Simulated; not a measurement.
# Zn2H2O8, PBE: a self-consistent calculation at fixed positions

Program: an electronic-structure code (development build), plane waves with its own PAW datasets. The cell is a known structure type with other elements put in, then strained and with its atoms displaced. It was generated, and needn't be a real material.

## Input

Lengths are in Å, energies in eV and positions fractional. Keys for the starting density, mixing and convergence are left out.

```yaml
crystal:
  lattice:
    - [4.169512, 0.073495, -0.183081]
    - [0.089606, 5.484889, -0.195697]
    - [-0.240563, -0.169405, 4.828515]
  atoms:
    - { symbol: Zn, position: [0.509713, 0.687058, 0.261363] }
    - { symbol: Zn, position: [0.509519, 0.33264, 0.760969] }
    - { symbol: H, position: [0.004717, 0.173507, 0.245198] }
    - { symbol: H, position: [0.997158, 0.816445, 0.753432] }
    - { symbol: O, position: [0.277686, 0.384395, 0.397353] }
    - { symbol: O, position: [0.749151, 0.380051, 0.099964] }
    - { symbol: O, position: [0.732909, 0.642963, 0.622039] }
    - { symbol: O, position: [0.241825, 0.624174, 0.885108] }
    - { symbol: O, position: [0.198525, 0.908281, 0.41963] }
    - { symbol: O, position: [0.759755, 0.896179, 0.070291] }
    - { symbol: O, position: [0.796938, 0.112252, 0.566901] }
    - { symbol: O, position: [0.227617, 0.093056, 0.935194] }
kpoints:
  mp_grid: { grid: [4, 4, 4], shift: [0.5, 0.0, 0.5] }
magnetization:
  spin_polarized: false
scf:
  occupations: { method: fermi_dirac }
  lower_state_search: "off"
hamiltonian:
  pseudopotentials: { kind: paw }
  xc: pbe
basis:
  ecutwfc: 420
```

## Result

- Free energy: -11180.5248 eV per cell, -931.7104 eV per atom (its zero depends on the PAW datasets)
- Energy extrapolated to zero smearing: -11180.2669 eV per cell
- Valence electrons: 74
- k-points at the start of the run: 32
- Spin: not polarised

Electrons near each atom are the smooth valence density's integral over a sphere (radii in Å: Zn 1.40, H 0.66, O 0.95). The spheres may overlap, only waves up to 11 Å⁻¹ are summed, and the values aren't ionic charges.

| Atom | Electrons |
|---|---|
| Zn 1 | 12.06 |
| Zn 2 | 12.17 |
| H 3 | 0.35 |
| H 4 | 0.40 |
| O 5 | 5.36 |
| O 6 | 5.43 |
| O 7 | 5.40 |
| O 8 | 5.39 |
| O 9 | 5.29 |
| O 10 | 5.27 |
| O 11 | 5.29 |
| O 12 | 5.24 |

Long-wave Fourier components of the smooth valence density, as its integral over the cell times exp(-iG·r), in electrons:

| h k l | d, Å | Re | Im |
|---|---|---|---|
| 0 1 0 | 5.473 | -6.30 | 1.07 |
| 0 0 1 | 4.805 | 0.41 | 0.31 |
| 1 0 0 | 4.154 | -14.9 | 1.31 |
| 0 1 -1 | 3.740 | -11.6 | 0.97 |
| 0 1 1 | 3.494 | 10.9 | -2.29 |
| 1 1 0 | 3.356 | 11.5 | -0.87 |
| 1 0 -1 | 3.296 | -0.12 | 0.10 |
| 1 -1 0 | 3.264 | 12.0 | -0.10 |
| 1 0 1 | 3.009 | -0.70 | 0.63 |
| 1 1 -1 | 2.915 | 12.8 | -1.25 |
| 1 -1 -1 | 2.740 | -15.6 | -1.64 |
| 0 2 0 | 2.736 | -5.32 | 1.12 |
| 1 -1 1 | 2.661 | 10.9 | -1.86 |
| 1 1 1 | 2.612 | -14.5 | 1.31 |

This state isn't known to be the ground state.
